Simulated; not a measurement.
# Zr6Os6Ni4, r2SCAN: a self-consistent calculation at fixed positions

Program: an electronic-structure code (development build), plane waves with its own PAW datasets. The cell is a known structure type with other elements put in, at an estimated volume. It was generated, and needn't be a real material.

## Input

Lengths are in Å, energies in eV and positions fractional. Keys for the starting density, mixing and convergence are left out.

```yaml
crystal:
  lattice:
    - [3.646354, 0.0, 0.0]
    - [1.823177, -4.693337, 0.0]
    - [0.0, 0.0, -12.376284]
  atoms:
    - { symbol: Zr, position: [0.1337, 0.7326, 0.75] }
    - { symbol: Zr, position: [0.8663, 0.2674, 0.25] }
    - { symbol: Os, position: [0.8342, 0.3316, 0.75] }
    - { symbol: Os, position: [0.1658, 0.6684, 0.25] }
    - { symbol: Os, position: [0.109, 0.782, 0.9612] }
    - { symbol: Os, position: [0.891, 0.218, 0.4612] }
    - { symbol: Os, position: [0.891, 0.218, 0.0388] }
    - { symbol: Os, position: [0.109, 0.782, 0.5388] }
    - { symbol: Ni, position: [0.7166, 0.5668, 0.9156] }
    - { symbol: Ni, position: [0.2834, 0.4332, 0.4156] }
    - { symbol: Ni, position: [0.2834, 0.4332, 0.0844] }
    - { symbol: Ni, position: [0.7166, 0.5668, 0.5844] }
    - { symbol: Zr, position: [0.4268, 0.1464, 0.8823] }
    - { symbol: Zr, position: [0.5732, 0.8536, 0.3823] }
    - { symbol: Zr, position: [0.5732, 0.8536, 0.1177] }
    - { symbol: Zr, position: [0.4268, 0.1464, 0.6177] }
kpoints:
  mp_grid: { grid: [5, 4, 2], shift: [0.0, 0.5, 0.5] }
magnetization:
  spin_polarized: false
scf:
  occupations: { method: methfessel_paxton, width: 0.0721 }
  lower_state_search: "off"
hamiltonian:
  pseudopotentials: { kind: paw }
  xc: r2scan
basis:
  ecutwfc: 500
```

## Result

- Free energy: -116927.4079 eV per cell, -7307.9630 eV per atom (its zero depends on the PAW datasets)
- Energy extrapolated to zero smearing: -116927.4070 eV per cell
- Valence electrons: 240
- k-points at the start of the run: 10
- Spin: not polarised

Electrons near each atom are the smooth valence density's integral over a sphere (radii in Å: Zr 1.40, Os 1.40, Ni 1.38). The spheres may overlap, only waves up to 11 Å⁻¹ are summed, and the values aren't ionic charges.

| Atom | Electrons |
|---|---|
| Zr 1 | 10.54 |
| Zr 2 | 10.54 |
| Os 3 | 15.61 |
| Os 4 | 15.61 |
| Os 5 | 16.11 |
| Os 6 | 16.11 |
| Os 7 | 16.11 |
| Os 8 | 16.11 |
| Ni 9 | 19.29 |
| Ni 10 | 19.29 |
| Ni 11 | 19.29 |
| Ni 12 | 19.29 |
| Zr 13 | 10.66 |
| Zr 14 | 10.66 |
| Zr 15 | 10.66 |
| Zr 16 | 10.66 |

Long-wave Fourier components of the smooth valence density, as its integral over the cell times exp(-iG·r), in electrons:

| h k l | d, Å | Re | Im |
|---|---|---|---|
| 0 0 2 | 6.188 | 37.7 | 0.00 |
| 0 1 0 | 4.693 | -41.0 | 0.00 |
| 0 1 1 | 4.388 | -1.83 | 0.00 |
| 0 1 -1 | 4.388 | 1.83 | 0.00 |
| 0 1 2 | 3.740 | -4.60 | 0.00 |
| 0 1 -2 | 3.740 | -4.60 | 0.00 |
| 1 0 0 | 3.399 | 15.0 | 0.00 |
| 1 1 0 | 3.399 | 15.0 | 0.00 |
| 1 0 1 | 3.278 | -21.5 | 0.00 |
| 1 0 -1 | 3.278 | 21.5 | 0.00 |
| 1 1 1 | 3.278 | 21.5 | 0.00 |
| 1 1 -1 | 3.278 | -21.5 | 0.00 |
| 0 1 3 | 3.099 | -35.8 | 0.00 |
| 0 1 -3 | 3.099 | 35.8 | 0.00 |

This state isn't known to be the ground state.
